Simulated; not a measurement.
# Mn2Sn2O6, a composed functional: a self-consistent calculation at fixed positions

Program: an electronic-structure code (development build), plane waves with its own PAW datasets. The cell is a slab in vacuum. It was generated, and needn't be a real material.

## Input

Lengths are in Å, energies in eV and positions fractional. Keys for the starting density, mixing and convergence are left out.

```yaml
crystal:
  lattice:
    - [5.803662, 0.0, 0.0]
    - [-2.495814, -4.854335, 0.0]
    - [0.0, 0.0, 20.67026259]
  atoms:
    - { symbol: Mn, position: [0.262554, 0.308407, 0.46562931] }
    - { symbol: Mn, position: [0.915871, 0.592979, 0.41121877] }
    - { symbol: Sn, position: [0.583506, 0.966754, 0.52227993] }
    - { symbol: Sn, position: [0.787286, 0.555004, 0.57527099] }
    - { symbol: O, position: [0.995342, 0.283559, 0.54893589] }
    - { symbol: O, position: [0.79872, 0.195775, 0.41834388] }
    - { symbol: O, position: [0.887011, 0.775289, 0.5023098] }
    - { symbol: O, position: [0.490574, 0.195981, 0.52714143] }
    - { symbol: O, position: [0.313194, 0.679058, 0.43794696] }
    - { symbol: O, position: [0.528932, 0.674605, 0.58878123] }
kpoints:
  mp_grid: { grid: [4, 4, 1], shift: [0.0, 0.0, 0.0] }
magnetization:
  spin_polarized: false
scf:
  occupations: { method: fermi_dirac, width: 0.1171 }
  lower_state_search: "off"
hamiltonian:
  pseudopotentials: { kind: paw }
  xc: { exchange: { slater: 0.3, rpbe: 0.7 }, correlation: lda }
efield:
  axis: 3
  dipole_correction: true
  amplitude: 0.125
basis:
  ecutwfc: 420
```

## Result

- Free energy: -23268.2888 eV per cell, -2326.8289 eV per atom (its zero depends on the PAW datasets)
- Energy extrapolated to zero smearing: -23267.8860 eV per cell
- Valence electrons: 94
- k-points at the start of the run: 10
- Spin: not polarised

Electrons near each atom are the smooth valence density's integral over a sphere (radii in Å: Mn 1.40, Sn 1.40, O 0.95). The spheres may overlap, only waves up to 11 Å⁻¹ are summed, and the values aren't ionic charges.

| Atom | Electrons |
|---|---|
| Mn 1 | 14.01 |
| Mn 2 | 14.07 |
| Sn 3 | 13.46 |
| Sn 4 | 12.80 |
| O 5 | 5.47 |
| O 6 | 5.45 |
| O 7 | 5.70 |
| O 8 | 6.09 |
| O 9 | 5.50 |
| O 10 | 5.70 |

Long-wave Fourier components of the smooth valence density, as its integral over the cell times exp(-iG·r), in electrons:

| h k l | d, Å | Re | Im |
|---|---|---|---|
| 0 0 1 | 20.670 | -86.3 | -1.96 |
| 0 0 2 | 10.335 | 65.7 | 2.98 |
| 0 0 3 | 6.890 | -38.5 | -2.50 |
| 0 0 4 | 5.168 | 12.1 | 0.53 |
| 1 0 0 | 5.161 | 1.39 | 14.6 |
| 1 0 1 | 5.008 | -4.99 | -19.9 |
| 1 0 -1 | 5.008 | 4.60 | -4.33 |
| 0 1 0 | 4.854 | -16.2 | 0.57 |
| 1 -1 0 | 4.796 | -3.59 | -2.65 |
| 0 1 1 | 4.726 | 11.5 | 2.66 |
| 0 1 -1 | 4.726 | 14.7 | -1.15 |
| 1 -1 1 | 4.672 | 1.46 | 6.12 |
| 1 -1 -1 | 4.672 | 3.76 | -2.99 |
| 1 0 2 | 4.618 | 6.39 | 18.5 |

This state isn't known to be the ground state.
